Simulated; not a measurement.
# Cs2Ho2Zn2Te6, PBE: a self-consistent calculation at fixed positions

Program: an electronic-structure code (development build), plane waves with its own PAW datasets. The cell matches entry 4312035 of the Crystallography Open Database, at 0.971 times its volume per atom.

## Input

Lengths are in Å, energies in eV and positions fractional. Keys for the starting density, mixing and convergence are left out.

```yaml
crystal:
  lattice:
    - [4.332796, 0.0, 0.0]
    - [2.166398, -8.277768, 0.0]
    - [0.0, 0.0, -11.46739]
  atoms:
    - { symbol: Cs, position: [0.74448, 0.51104, 0.75] }
    - { symbol: Cs, position: [0.25552, 0.48896, 0.25] }
    - { symbol: Ho, position: [0.0, 0.0, 0.0] }
    - { symbol: Ho, position: [0.0, 0.0, 0.5] }
    - { symbol: Zn, position: [0.46034, 0.07932, 0.75] }
    - { symbol: Zn, position: [0.53966, 0.92068, 0.25] }
    - { symbol: Te, position: [0.3776, 0.2448, 0.94405] }
    - { symbol: Te, position: [0.6224, 0.7552, 0.44405] }
    - { symbol: Te, position: [0.6224, 0.7552, 0.05595] }
    - { symbol: Te, position: [0.3776, 0.2448, 0.55595] }
    - { symbol: Te, position: [0.05887, 0.88226, 0.75] }
    - { symbol: Te, position: [0.94113, 0.11774, 0.25] }
kpoints:
  mp_grid: { grid: [4, 2, 2], shift: [0.5, 0.0, 0.0] }
magnetization:
  spin_polarized: false
scf:
  occupations: { method: fermi_dirac }
  lower_state_search: "off"
hamiltonian:
  pseudopotentials: { kind: paw }
  xc: pbe
basis:
  ecutwfc: 420
```

## Result

- Free energy: -82505.6188 eV per cell, -6875.4682 eV per atom (its zero depends on the PAW datasets)
- Energy extrapolated to zero smearing: -82504.8988 eV per cell
- Valence electrons: 180
- k-points at the start of the run: 8
- Spin: not polarised

Electrons near each atom are the smooth valence density's integral over a sphere (radii in Å: Cs 1.40, Ho 1.40, Zn 1.40, Te 1.40). The spheres may overlap, only waves up to 11 Å⁻¹ are summed, and the values aren't ionic charges.

| Atom | Electrons |
|---|---|
| Cs 1 | 6.69 |
| Cs 2 | 6.69 |
| Ho 3 | 18.96 |
| Ho 4 | 18.96 |
| Zn 5 | 11.26 |
| Zn 6 | 11.26 |
| Te 7 | 14.21 |
| Te 8 | 14.21 |
| Te 9 | 14.21 |
| Te 10 | 14.21 |
| Te 11 | 14.23 |
| Te 12 | 14.23 |

Long-wave Fourier components of the smooth valence density, as its integral over the cell times exp(-iG·r), in electrons:

| h k l | d, Å | Re | Im |
|---|---|---|---|
| 0 1 0 | 8.278 | 67.5 | 0.00 |
| 0 1 1 | 6.712 | 10.0 | 0.00 |
| 0 1 -1 | 6.712 | -10.0 | 0.00 |
| 0 0 2 | 5.734 | 16.6 | 0.00 |
| 0 1 2 | 4.713 | 9.82 | 0.00 |
| 0 1 -2 | 4.713 | 9.82 | 0.00 |
| 1 0 0 | 4.192 | 1.18 | 0.00 |
| 1 1 0 | 4.192 | 1.18 | 0.00 |
| 0 2 0 | 4.139 | 7.17 | 0.00 |
| 1 0 1 | 3.937 | 14.9 | 0.00 |
| 1 0 -1 | 3.937 | -14.9 | 0.00 |
| 1 1 1 | 3.937 | -14.9 | 0.00 |
| 1 1 -1 | 3.937 | 14.9 | 0.00 |
| 0 2 1 | 3.893 | -4.61 | 0.00 |

This state isn't known to be the ground state.
